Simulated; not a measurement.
# K2Ru8Al2, a composed functional: a self-consistent calculation at fixed positions

Program: an electronic-structure code (development build), plane waves with its own PAW datasets. The cell is a known structure type with other elements put in, at an estimated volume. It was generated, and needn't be a real material.

## Input

Lengths are in Å, energies in eV and positions fractional. Keys for the starting density, mixing and convergence are left out.

```yaml
crystal:
  lattice:
    - [0.0, 6.078033, 0.0]
    - [6.078033, 0.0, 0.0]
    - [3.039017, 3.039017, -7.070376]
  atoms:
    - { symbol: K, position: [0.375, 0.125, 0.75] }
    - { symbol: K, position: [0.625, 0.875, 0.25] }
    - { symbol: Ru, position: [0.8952, 0.7999, 0.9182] }
    - { symbol: Ru, position: [0.2999, 0.1866, 0.4182] }
    - { symbol: Ru, position: [0.6866, 0.2819, 0.9182] }
    - { symbol: Ru, position: [0.7819, 0.3952, 0.4182] }
    - { symbol: Ru, position: [0.1048, 0.2001, 0.0818] }
    - { symbol: Ru, position: [0.7001, 0.8134, 0.5818] }
    - { symbol: Ru, position: [0.3134, 0.7181, 0.0818] }
    - { symbol: Ru, position: [0.2181, 0.6048, 0.5818] }
    - { symbol: Al, position: [0.875, 0.625, 0.75] }
    - { symbol: Al, position: [0.125, 0.375, 0.25] }
kpoints:
  mp_grid: { grid: [3, 3, 3], shift: [0.0, 0.0, 0.5] }
magnetization:
  spin_polarized: false
scf:
  occupations: { method: fermi_dirac }
  lower_state_search: "off"
hamiltonian:
  pseudopotentials: { kind: paw }
  xc: { exchange: { b88: 0.37, pbe: 0.63 }, correlation: pbesol }
basis:
  ecutwfc: 420
```

## Result

- Free energy: -51281.1037 eV per cell, -4273.4253 eV per atom (its zero depends on the PAW datasets)
- Energy extrapolated to zero smearing: -51280.6392 eV per cell
- Valence electrons: 152
- k-points at the start of the run: 6
- Spin: not polarised

Electrons near each atom are the smooth valence density's integral over a sphere (radii in Å: K 1.40, Ru 1.40, Al 1.40). The spheres may overlap, only waves up to 11 Å⁻¹ are summed, and the values aren't ionic charges.

| Atom | Electrons |
|---|---|
| K 1 | 8.10 |
| K 2 | 8.10 |
| Ru 3 | 14.90 |
| Ru 4 | 14.90 |
| Ru 5 | 14.90 |
| Ru 6 | 14.90 |
| Ru 7 | 14.90 |
| Ru 8 | 14.90 |
| Ru 9 | 14.90 |
| Ru 10 | 14.90 |
| Al 11 | 4.58 |
| Al 12 | 4.58 |

Long-wave Fourier components of the smooth valence density, as its integral over the cell times exp(-iG·r), in electrons:

| h k l | d, Å | Re | Im |
|---|---|---|---|
| 0 1 0 | 5.584 | -0.58 | 0.00 |
| 1 0 0 | 5.584 | 0.58 | 0.00 |
| 0 1 1 | 5.584 | -0.58 | 0.00 |
| 1 0 1 | 5.584 | -0.58 | 0.00 |
| 0 1 2 | 3.725 | 20.2 | 0.00 |
| 1 0 2 | 3.725 | -20.2 | 0.00 |
| 0 1 -1 | 3.725 | 20.2 | 0.00 |
| 1 0 -1 | 3.725 | 20.2 | 0.00 |
| 1 1 0 | 3.672 | -12.0 | 0.00 |
| 1 1 2 | 3.672 | 12.0 | 0.00 |
| 1 -1 1 | 3.672 | 12.0 | 0.00 |
| 1 -1 -1 | 3.672 | -12.0 | 0.00 |
| 0 0 2 | 3.535 | 31.8 | 0.00 |
| 0 2 1 | 3.039 | -17.0 | 0.00 |

This state isn't known to be the ground state.
